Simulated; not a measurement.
# C3GaHf4, a composed functional: a self-consistent calculation at fixed positions

Program: an electronic-structure code (development build), plane waves with its own PAW datasets. The cell is a crystal's, with a point defect. It was generated, and needn't be a real material.

## Input

Lengths are in Å, energies in eV and positions fractional. Keys for the starting density, mixing and convergence are left out.

```yaml
crystal:
  lattice:
    - [-4.831162, -0.014906, -0.015606]
    - [0.015606, 0.007537, 4.847125]
    - [2.43829, 4.871258, 2.438902]
  atoms:
    - { symbol: C, position: [0.025571, 0.990456, 0.015238] }
    - { symbol: Ga, position: [0.499999, 0.487573, 0.002512] }
    - { symbol: C, position: [0.748299, 0.766153, 0.49704] }
    - { symbol: C, position: [0.253823, 0.249508, 0.485453] }
    - { symbol: Hf, position: [0.733323, 0.264404, 0.507734] }
    - { symbol: Hf, position: [0.243287, 0.765364, 0.510402] }
    - { symbol: Hf, position: [0.989213, 0.510455, 0.978947] }
    - { symbol: Hf, position: [0.511789, 0.013454, 0.998831] }
kpoints:
  mp_grid: { grid: [4, 4, 4], shift: [0.5, 0.0, 0.5] }
magnetization:
  spin_polarized: false
scf:
  occupations: { method: fermi_dirac }
  lower_state_search: "off"
hamiltonian:
  pseudopotentials: { kind: paw }
  xc: { exchange: r2scan, correlation: pbe }
total_charge: 1
basis:
  ecutwfc: 500
```

## Result

- Free energy: -67490.2115 eV per cell, -8436.2764 eV per atom (its zero depends on the PAW datasets)
- Energy extrapolated to zero smearing: -67490.1637 eV per cell
- Valence electrons: 128
- k-points at the start of the run: 32
- Spin: not polarised

Electrons near each atom are the smooth valence density's integral over a sphere (radii in Å: C 1.06, Ga 1.40, Hf 1.40). The spheres may overlap, only waves up to 11 Å⁻¹ are summed, and the values aren't ionic charges.

| Atom | Electrons |
|---|---|
| C 1 | 3.67 |
| Ga 2 | 13.28 |
| C 3 | 3.73 |
| C 4 | 3.69 |
| Hf 5 | 23.94 |
| Hf 6 | 23.98 |
| Hf 7 | 24.12 |
| Hf 8 | 24.10 |

Long-wave Fourier components of the smooth valence density, as its integral over the cell times exp(-iG·r), in electrons:

| h k l | d, Å | Re | Im |
|---|---|---|---|
| 0 0 1 | 4.860 | 7.76 | 4.67 |
| 0 1 1 | 4.343 | -8.69 | -3.77 |
| 1 0 -1 | 4.337 | -6.29 | 0.08 |
| 0 1 0 | 4.332 | -7.17 | -1.06 |
| 1 0 0 | 4.316 | -9.07 | 2.35 |
| 1 -1 -1 | 3.433 | 6.06 | 7.41 |
| 1 1 0 | 3.411 | 7.19 | 2.99 |
| 1 -1 -2 | 2.812 | -49.5 | -7.78 |
| 1 -1 0 | 2.795 | -50.2 | -8.90 |
| 1 1 -1 | 2.795 | -50.4 | 3.98 |
| 1 1 1 | 2.789 | -50.3 | 2.93 |
| 1 0 -2 | 2.699 | -7.58 | -1.96 |
| 0 1 2 | 2.697 | -5.03 | -5.12 |
| 0 1 -1 | 2.690 | -6.13 | 1.23 |

This state isn't known to be the ground state.
